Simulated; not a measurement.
# Pt4Yb2, PBE: a self-consistent calculation at fixed positions

Program: an electronic-structure code (development build), plane waves with its own PAW datasets. The cell is a known structure type with other elements put in, then strained and with its atoms displaced. It was generated, and needn't be a real material.

## Input

Lengths are in Å, energies in eV and positions fractional. Keys for the starting density, mixing and convergence are left out.

```yaml
crystal:
  lattice:
    - [-5.487754, -0.066956, 0.100427]
    - [-0.073885, -0.049957, 4.14497]
    - [0.020926, 4.732431, 2.013798]
  atoms:
    - { symbol: Pt, position: [0.758686, 0.607801, 0.764555] }
    - { symbol: Pt, position: [0.275708, 0.391744, 0.240738] }
    - { symbol: Pt, position: [0.01341, 0.019674, 0.00664] }
    - { symbol: Pt, position: [0.494764, 0.021062, 0.997444] }
    - { symbol: Yb, position: [0.726197, 0.335667, 0.323643] }
    - { symbol: Yb, position: [0.240553, 0.659029, 0.652631] }
kpoints:
  mp_grid: { grid: [4, 5, 4], shift: [0.5, 0.0, 0.5] }
magnetization:
  spin_polarized: true
scf:
  occupations: { method: cold, width: 0.0915 }
hamiltonian:
  pseudopotentials: { kind: paw }
  xc: pbe
basis:
  ecutwfc: 420
```

## Result

- Free energy: -77685.9424 eV per cell, -12947.6571 eV per atom (its zero depends on the PAW datasets)
- Energy extrapolated to zero smearing: -77685.9619 eV per cell
- Valence electrons: 120
- k-points at the start of the run: 40
- Spin: collinear
- Total spin moment of the cell: about 0.6 μB

Electrons near each atom are the smooth valence density's integral over a sphere (radii in Å: Pt 1.40, Yb 1.40). The spheres may overlap, only waves up to 11 Å⁻¹ are summed, and the values aren't ionic charges. The spin moments are the program's own, from other spheres that don't overlap.

| Atom | Electrons | Spin moment, μB |
|---|---|---|
| Pt 1 | 17.18 | 0.02 |
| Pt 2 | 17.28 | 0.02 |
| Pt 3 | 17.11 | 0.03 |
| Pt 4 | 17.16 | 0.03 |
| Yb 5 | 22.37 | 0.26 |
| Yb 6 | 22.27 | 0.24 |

Long-wave Fourier components of the smooth valence density, as the integral over the cell of the density times exp(-iG·r), in electrons:

| h k l | d, Å | Re | Im |
|---|---|---|---|
| 1 0 0 | 5.484 | -3.57 | -1.80 |
| 0 0 1 | 4.755 | 10.7 | -1.94 |
| 0 1 0 | 3.831 | -14.1 | -3.72 |
| 0 1 1 | 3.765 | -9.06 | -4.92 |
| 1 0 -1 | 3.636 | -5.35 | -3.98 |
| 1 0 1 | 3.551 | 6.41 | 6.62 |
| 1 1 0 | 3.205 | 16.0 | 3.83 |
| 1 1 1 | 3.138 | -11.7 | -9.70 |
| 1 -1 0 | 3.080 | -12.5 | -5.46 |
| 1 -1 -1 | 3.071 | 15.0 | 1.09 |
| 2 0 0 | 2.742 | -29.8 | -3.16 |
| 0 1 -1 | 2.547 | 57.8 | -3.59 |
| 0 1 2 | 2.489 | 57.8 | 1.68 |
| 2 0 -1 | 2.400 | 30.1 | 2.17 |

This state isn't known to be the ground state.
